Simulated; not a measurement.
# CsTeAg5SSe, PBE: a self-consistent calculation at fixed positions

Program: an electronic-structure code (development build), plane waves with its own PAW datasets. The cell is a crystal's, with a point defect. It was generated, and needn't be a real material.

## Input

Lengths are in Å, energies in eV and positions fractional. Keys for the starting density, mixing and convergence are left out.

```yaml
crystal:
  lattice:
    - [4.297003, -0.007453, 0.01221]
    - [-0.007453, 4.334233, -0.024657]
    - [0.031822, -0.064262, 11.321614]
  atoms:
    - { symbol: Cs, position: [0.486392, 0.491506, 0.525195] }
    - { symbol: Te, position: [0.474111, 0.39687, 0.997586] }
    - { symbol: Ag, position: [0.987421, 0.055269, 0.009702] }
    - { symbol: Ag, position: [0.020919, 0.535836, 0.201859] }
    - { symbol: Ag, position: [0.484346, 0.976386, 0.205389] }
    - { symbol: Ag, position: [0.01018, 0.448591, 0.793335] }
    - { symbol: Ag, position: [0.502907, 0.957493, 0.801267] }
    - { symbol: S, position: [0.104124, 0.986698, 0.332767] }
    - { symbol: Se, position: [0.062123, 0.017807, 0.672671] }
kpoints:
  mp_grid: { grid: [4, 4, 2], shift: [0.0, 0.0, 0.0] }
magnetization:
  spin_polarized: false
scf:
  occupations: { method: fermi_dirac }
  lower_state_search: "off"
hamiltonian:
  pseudopotentials: { kind: paw }
  xc: pbe
basis:
  ecutwfc: 420
```

## Result

- Free energy: -56975.3629 eV per cell, -6330.5959 eV per atom (its zero depends on the PAW datasets)
- Energy extrapolated to zero smearing: -56975.3503 eV per cell
- Valence electrons: 142
- k-points at the start of the run: 20
- Spin: not polarised

Electrons near each atom are the smooth valence density's integral over a sphere (radii in Å: Cs 1.40, Te 1.40, Ag 1.40, S 1.32, Se 1.40). The spheres may overlap, only waves up to 11 Å⁻¹ are summed, and the values aren't ionic charges.

| Atom | Electrons |
|---|---|
| Cs 1 | 6.73 |
| Te 2 | 14.18 |
| Ag 3 | 18.11 |
| Ag 4 | 18.02 |
| Ag 5 | 18.21 |
| Ag 6 | 18.15 |
| Ag 7 | 18.11 |
| S 8 | 5.44 |
| Se 9 | 15.28 |

Long-wave Fourier components of the smooth valence density, as its integral over the cell times exp(-iG·r), in electrons:

| h k l | d, Å | Re | Im |
|---|---|---|---|
| 0 0 1 | 11.321 | 36.8 | 9.10 |
| 0 0 2 | 5.660 | -30.0 | -10.8 |
| 0 1 0 | 4.334 | 17.4 | -9.02 |
| 1 0 0 | 4.297 | 13.6 | -12.9 |
| 0 1 -1 | 4.063 | -5.49 | -15.7 |
| 0 1 1 | 4.032 | 9.59 | -3.91 |
| 1 0 1 | 4.025 | 0.36 | 8.24 |
| 1 0 -1 | 4.010 | 0.78 | -4.29 |
| 0 0 3 | 3.774 | -7.18 | -1.12 |
| 0 1 -2 | 3.460 | -8.51 | -8.10 |
| 1 0 2 | 3.432 | -11.5 | -3.47 |
| 0 1 2 | 3.422 | -6.02 | -19.8 |
| 1 0 -2 | 3.413 | -4.66 | 15.0 |
| 1 -1 0 | 3.057 | -13.8 | 3.97 |

This state isn't known to be the ground state.
